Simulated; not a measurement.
# O8As2H4Rb2, PBE: a self-consistent calculation at fixed positions

Program: an electronic-structure code (development build), plane waves with its own PAW datasets. The cell is a known structure type with other elements put in, then strained and with its atoms displaced. It was generated, and needn't be a real material.

## Input

Lengths are in Å, energies in eV and positions fractional. Keys for the starting density, mixing and convergence are left out.

```yaml
crystal:
  lattice:
    - [0.009263, 5.187947, 3.580607]
    - [-0.070762, -5.138954, 3.50841]
    - [5.320576, 0.015996, -3.590366]
  atoms:
    - { symbol: O, position: [0.267053, 0.01522, 0.02123] }
    - { symbol: O, position: [0.965677, 0.203287, 0.934388] }
    - { symbol: O, position: [0.965538, 0.229419, 0.453835] }
    - { symbol: O, position: [0.820239, 0.531467, 0.578465] }
    - { symbol: As, position: [0.028894, 0.013505, 0.007599] }
    - { symbol: As, position: [0.765406, 0.255614, 0.493767] }
    - { symbol: H, position: [0.292458, 0.910393, 0.910037] }
    - { symbol: H, position: [0.990408, 0.378616, 0.077942] }
    - { symbol: H, position: [0.109316, 0.242727, 0.60485] }
    - { symbol: H, position: [0.683428, 0.526509, 0.423914] }
    - { symbol: Rb, position: [0.518959, 0.505344, 0.997307] }
    - { symbol: Rb, position: [0.24923, 0.749366, 0.47486] }
    - { symbol: O, position: [0.991638, 0.038667, 0.228788] }
    - { symbol: O, position: [0.811984, 0.767896, 0.78974] }
    - { symbol: O, position: [0.494795, 0.047656, 0.265628] }
    - { symbol: O, position: [0.744314, 0.207556, 0.732031] }
kpoints:
  mp_grid: { grid: [4, 4, 4], shift: [0.5, 0.5, 0.5] }
magnetization:
  spin_polarized: false
scf:
  occupations: { method: fermi_dirac }
  lower_state_search: "off"
hamiltonian:
  pseudopotentials: { kind: paw }
  xc: pbe
basis:
  ecutwfc: 420
```

## Result

- Free energy: -20816.1999 eV per cell, -1301.0125 eV per atom (its zero depends on the PAW datasets)
- Energy extrapolated to zero smearing: -20816.1598 eV per cell
- Valence electrons: 100
- k-points at the start of the run: 32
- Spin: not polarised

Electrons near each atom are the smooth valence density's integral over a sphere (radii in Å: O 0.95, As 1.40, H 0.66, Rb 1.40). The spheres may overlap, only waves up to 11 Å⁻¹ are summed, and the values aren't ionic charges.

| Atom | Electrons |
|---|---|
| O 1 | 6.46 |
| O 2 | 6.16 |
| O 3 | 6.46 |
| O 4 | 6.26 |
| As 5 | 21.02 |
| As 6 | 20.10 |
| H 7 | 1.25 |
| H 8 | 0.80 |
| H 9 | 0.86 |
| H 10 | 0.83 |
| Rb 11 | 7.48 |
| Rb 12 | 7.49 |
| O 13 | 6.21 |
| O 14 | 6.33 |
| O 15 | 6.09 |
| O 16 | 5.87 |

Long-wave Fourier components of the smooth valence density, as its integral over the cell times exp(-iG·r), in electrons:

| h k l | d, Å | Re | Im |
|---|---|---|---|
| 0 0 1 | 5.289 | 1.40 | 0.48 |
| 1 -1 0 | 5.163 | -1.62 | -1.49 |
| 1 0 -1 | 5.153 | 17.3 | -20.2 |
| 0 1 -1 | 5.140 | 20.6 | 17.7 |
| 1 0 0 | 5.128 | 22.2 | 16.8 |
| 0 1 0 | 5.040 | 20.1 | -20.3 |
| 1 -1 1 | 3.723 | 37.1 | -2.64 |
| 1 -1 -1 | 3.666 | 34.7 | -3.53 |
| 1 1 -1 | 3.544 | 3.22 | -0.76 |
| 0 1 -2 | 3.045 | -3.38 | -13.4 |
| 1 0 -2 | 3.032 | 12.5 | -5.22 |
| 1 0 1 | 3.017 | -7.01 | -12.7 |
| 2 -1 0 | 2.992 | 11.6 | 2.46 |
| 0 1 1 | 2.983 | 13.3 | -3.22 |

This state isn't known to be the ground state.
